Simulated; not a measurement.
# AgO2, a composed functional: a self-consistent calculation at fixed positions

Program: an electronic-structure code (development build), plane waves with its own PAW datasets. The cell is a known structure type with other elements put in, then strained and with its atoms displaced. It was generated, and needn't be a real material.

## Input

Lengths are in Å, energies in eV and positions fractional. Keys for the starting density, mixing and convergence are left out.

```yaml
crystal:
  lattice:
    - [-0.013788, 2.54186, 2.578384]
    - [2.459704, 0.006425, 2.558171]
    - [2.452188, 2.514132, 0.01394]
  atoms:
    - { symbol: Ag, position: [0.989346, 0.017455, 0.983898] }
    - { symbol: O, position: [0.247945, 0.258725, 0.217822] }
    - { symbol: O, position: [0.740986, 0.735359, 0.743667] }
kpoints:
  mp_grid: { grid: [4, 4, 4], shift: [0, 0, 0] }
magnetization:
  spin_polarized: false
scf:
  occupations: { method: fermi_dirac }
hamiltonian:
  pseudopotentials: { kind: paw }
  xc: { exchange: pbe, correlation: pbe, exx: { coeff: 0.13 } }
basis:
  ecutwfc: 420
```

## Result

The hybrid ran on the mesh above. Its free energy and density were then corrected to a 6×6×6 mesh, by adding the change that a PBE run showed between the two meshes.

- Free energy: -8718.7905 eV per cell, -2906.2635 eV per atom (its zero depends on the PAW datasets)
- Valence electrons: 31
- k-points at the start of the run: 36
- Spin: not polarised

Electrons near each atom are the smooth valence density's integral over a sphere (radii in Å: Ag 1.40, O 0.95). The spheres may overlap, only waves up to 11 Å⁻¹ are summed, and the values aren't ionic charges.

| Atom | Electrons |
|---|---|
| Ag 1 | 18.25 |
| O 2 | 5.50 |
| O 3 | 5.50 |

Long-wave Fourier components of the smooth valence density, as its integral over the cell times exp(-iG·r), in electrons:

| h k l | d, Å | Re | Im |
|---|---|---|---|
| 1 0 0 | 2.928 | 12.0 | 0.81 |
| 1 1 1 | 2.906 | 12.3 | 0.76 |
| 0 1 0 | 2.898 | 11.5 | -1.31 |
| 0 0 1 | 2.886 | 12.7 | 1.31 |
| 1 1 0 | 2.561 | 3.24 | -0.89 |
| 1 0 1 | 2.525 | 3.12 | 0.62 |
| 0 1 1 | 2.463 | 3.14 | -1.16 |
| 2 1 1 | 1.810 | 12.1 | 1.94 |
| 0 1 -1 | 1.786 | 11.8 | -1.97 |
| 1 0 -1 | 1.777 | 11.8 | -0.66 |
| 1 2 1 | 1.773 | 11.8 | 0.57 |
| 1 -1 0 | 1.770 | 11.8 | 1.31 |
| 1 1 2 | 1.755 | 11.3 | 2.47 |
| 2 1 0 | 1.545 | 5.79 | 0.20 |

This state isn't known to be the ground state.
